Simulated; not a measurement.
# O4Cl2Cd2Bi2, PBE: a self-consistent calculation at fixed positions

Program: an electronic-structure code (development build), plane waves with its own PAW datasets. The cell matches entry 2012362 of the Crystallography Open Database, at 0.977 times its volume per atom. It carries a charge of +1 e.

## Input

Lengths are in Å, energies in eV and positions fractional. Keys for the starting density, mixing and convergence are left out.

```yaml
crystal:
  lattice:
    - [7.528862, 0.0, 0.0]
    - [0.0, 4.107545, 0.0]
    - [-1.201653, 0.0, 5.891023]
  atoms:
    - { symbol: O, position: [0.864, 0.25, 0.513], spin: 0.1 }
    - { symbol: O, position: [0.136, 0.75, 0.487], spin: 0.1 }
    - { symbol: O, position: [0.4, 0.25, 0.555], spin: 0.1 }
    - { symbol: O, position: [0.6, 0.75, 0.445], spin: 0.1 }
    - { symbol: Cl, position: [0.8182, 0.75, 0.036], spin: 0.1 }
    - { symbol: Cl, position: [0.1818, 0.25, 0.964], spin: 0.1 }
    - { symbol: Cd, position: [0.9092, 0.75, 0.6637], spin: 0.1 }
    - { symbol: Cd, position: [0.0908, 0.25, 0.3363], spin: 0.1 }
    - { symbol: Bi, position: [0.5954, 0.25, 0.3101], spin: 0.1 }
    - { symbol: Bi, position: [0.4046, 0.75, 0.6899], spin: 0.1 }
kpoints:
  mp_grid: { grid: [3, 5, 3], shift: [0.0, 0.5, 0.5] }
magnetization:
  spin_polarized: true
scf:
  occupations: { method: fermi_dirac, width: 0.0891 }
hamiltonian:
  pseudopotentials: { kind: paw }
  xc: pbe
basis:
  ecutwfc: 420
total_charge: 1.0
```

## Result

- Free energy: -45740.0890 eV per cell, -4574.0089 eV per atom (its zero depends on the PAW datasets)
- Energy extrapolated to zero smearing: -45740.0021 eV per cell
- Valence electrons: 107
- k-points at the start of the run: 15
- Spin: collinear, with every site's spin moment under 0.01 μB

Electrons near each atom are the smooth valence density's integral over a sphere (radii in Å: O 0.95, Cl 1.28, Cd 1.40, Bi 1.40). The spheres may overlap, only waves up to 11 Å⁻¹ are summed, and the values aren't ionic charges.

| Atom | Electrons |
|---|---|
| O 1 | 5.61 |
| O 2 | 5.61 |
| O 3 | 5.65 |
| O 4 | 5.65 |
| Cl 5 | 6.16 |
| Cl 6 | 6.16 |
| Cd 7 | 18.70 |
| Cd 8 | 18.70 |
| Bi 9 | 12.72 |
| Bi 10 | 12.72 |

Long-wave Fourier components of the smooth valence density, as the integral over the cell of the density times exp(-iG·r), in electrons:

| h k l | d, Å | Re | Im |
|---|---|---|---|
| 1 0 0 | 7.377 | 13.0 | 0.00 |
| 0 0 1 | 5.891 | -37.4 | 0.00 |
| 1 0 -1 | 5.130 | -2.17 | 0.00 |
| 1 0 1 | 4.211 | -3.05 | 0.00 |
| 2 0 0 | 3.688 | 15.2 | 0.00 |
| 1 1 0 | 3.589 | -12.0 | 0.00 |
| 1 -1 0 | 3.589 | 12.0 | 0.00 |
| 2 0 -1 | 3.452 | 25.2 | 0.00 |
| 0 1 1 | 3.369 | -35.1 | 0.00 |
| 0 1 -1 | 3.369 | 35.1 | 0.00 |
| 1 1 -1 | 3.207 | 4.41 | 0.00 |
| 1 -1 -1 | 3.207 | -4.41 | 0.00 |
| 1 0 -2 | 2.946 | -5.60 | 0.00 |
| 0 0 2 | 2.946 | -1.97 | 0.00 |

This state isn't known to be the ground state.
